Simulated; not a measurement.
# Fe6Ge6Nb, a composed functional: a self-consistent calculation at fixed positions

Program: an electronic-structure code (development build), plane waves with its own PAW datasets. The cell is disordered. It was generated, and needn't be a real material.

## Input

Lengths are in Å, energies in eV and positions fractional. Keys for the starting density, mixing and convergence are left out.

```yaml
crystal:
  lattice:
    - [5.081497, 1.295848, -0.30643]
    - [-0.030918, 5.728606, 0.566242]
    - [0.063202, 0.712132, 6.11716]
  atoms:
    - { symbol: Fe, position: [0.712, 0.704624, 0.652335] }
    - { symbol: Fe, position: [0.565564, 0.434536, 0.448372] }
    - { symbol: Fe, position: [0.071384, 0.335631, 0.46442] }
    - { symbol: Fe, position: [0.627851, 0.773607, 0.156862] }
    - { symbol: Fe, position: [0.20694, 0.084676, 0.085589] }
    - { symbol: Fe, position: [0.451177, 0.416729, 0.833484] }
    - { symbol: Ge, position: [0.949516, 0.967784, 0.789322] }
    - { symbol: Ge, position: [0.752729, 0.145969, 0.119708] }
    - { symbol: Ge, position: [0.483383, 0.062985, 0.395993] }
    - { symbol: Ge, position: [0.269578, 0.597406, 0.12631] }
    - { symbol: Nb, position: [0.134292, 0.791169, 0.458768] }
    - { symbol: Ge, position: [0.42029, 0.032933, 0.763517] }
    - { symbol: Ge, position: [0.917704, 0.480757, 0.001816] }
kpoints:
  mp_grid: { grid: [4, 4, 3], shift: [0.5, 0.0, 0.5] }
magnetization:
  spin_polarized: false
scf:
  occupations: { method: fermi_dirac, width: 0.0452 }
  lower_state_search: "off"
hamiltonian:
  pseudopotentials: { kind: paw }
  xc:
    exchange: { pbe: { weight: 1.0, kappa: 0.89, mu: 0.15 } }
    correlation: pbe
basis:
  ecutwfc: 420
```

## Result

- Free energy: -56800.8991 eV per cell, -4369.2999 eV per atom (its zero depends on the PAW datasets)
- Energy extrapolated to zero smearing: -56800.8333 eV per cell
- Valence electrons: 193
- k-points at the start of the run: 24
- Spin: not polarised

Electrons near each atom are the smooth valence density's integral over a sphere (radii in Å: Fe 1.40, Ge 1.40, Nb 1.40). The spheres may overlap, only waves up to 11 Å⁻¹ are summed, and the values aren't ionic charges.

| Atom | Electrons |
|---|---|
| Fe 1 | 16.12 |
| Fe 2 | 15.98 |
| Fe 3 | 15.63 |
| Fe 4 | 16.05 |
| Fe 5 | 16.31 |
| Fe 6 | 15.90 |
| Ge 7 | 13.17 |
| Ge 8 | 13.62 |
| Ge 9 | 13.82 |
| Ge 10 | 13.50 |
| Nb 11 | 11.45 |
| Ge 12 | 13.53 |
| Ge 13 | 13.48 |

Long-wave Fourier components of the smooth valence density, as its integral over the cell times exp(-iG·r), in electrons:

| h k l | d, Å | Re | Im |
|---|---|---|---|
| 0 0 1 | 6.002 | 5.57 | -6.36 |
| 0 1 0 | 5.454 | 0.74 | -3.37 |
| 1 0 0 | 5.093 | -18.2 | 0.69 |
| 0 1 1 | 4.578 | 2.85 | 0.33 |
| 1 1 0 | 4.281 | -10.8 | -6.81 |
| 1 0 -1 | 4.031 | 13.0 | -1.03 |
| 1 0 1 | 3.750 | 1.29 | -0.86 |
| 1 1 1 | 3.690 | -0.62 | -1.42 |
| 0 1 -1 | 3.651 | 9.01 | -2.12 |
| 1 -1 0 | 3.338 | 14.3 | -4.06 |
| 1 1 -1 | 3.311 | 11.6 | 0.16 |
| 1 -1 -1 | 3.177 | -19.4 | -14.1 |
| 0 0 2 | 3.001 | 11.4 | -10.3 |
| 0 1 2 | 2.919 | -1.04 | -24.1 |

This state isn't known to be the ground state.
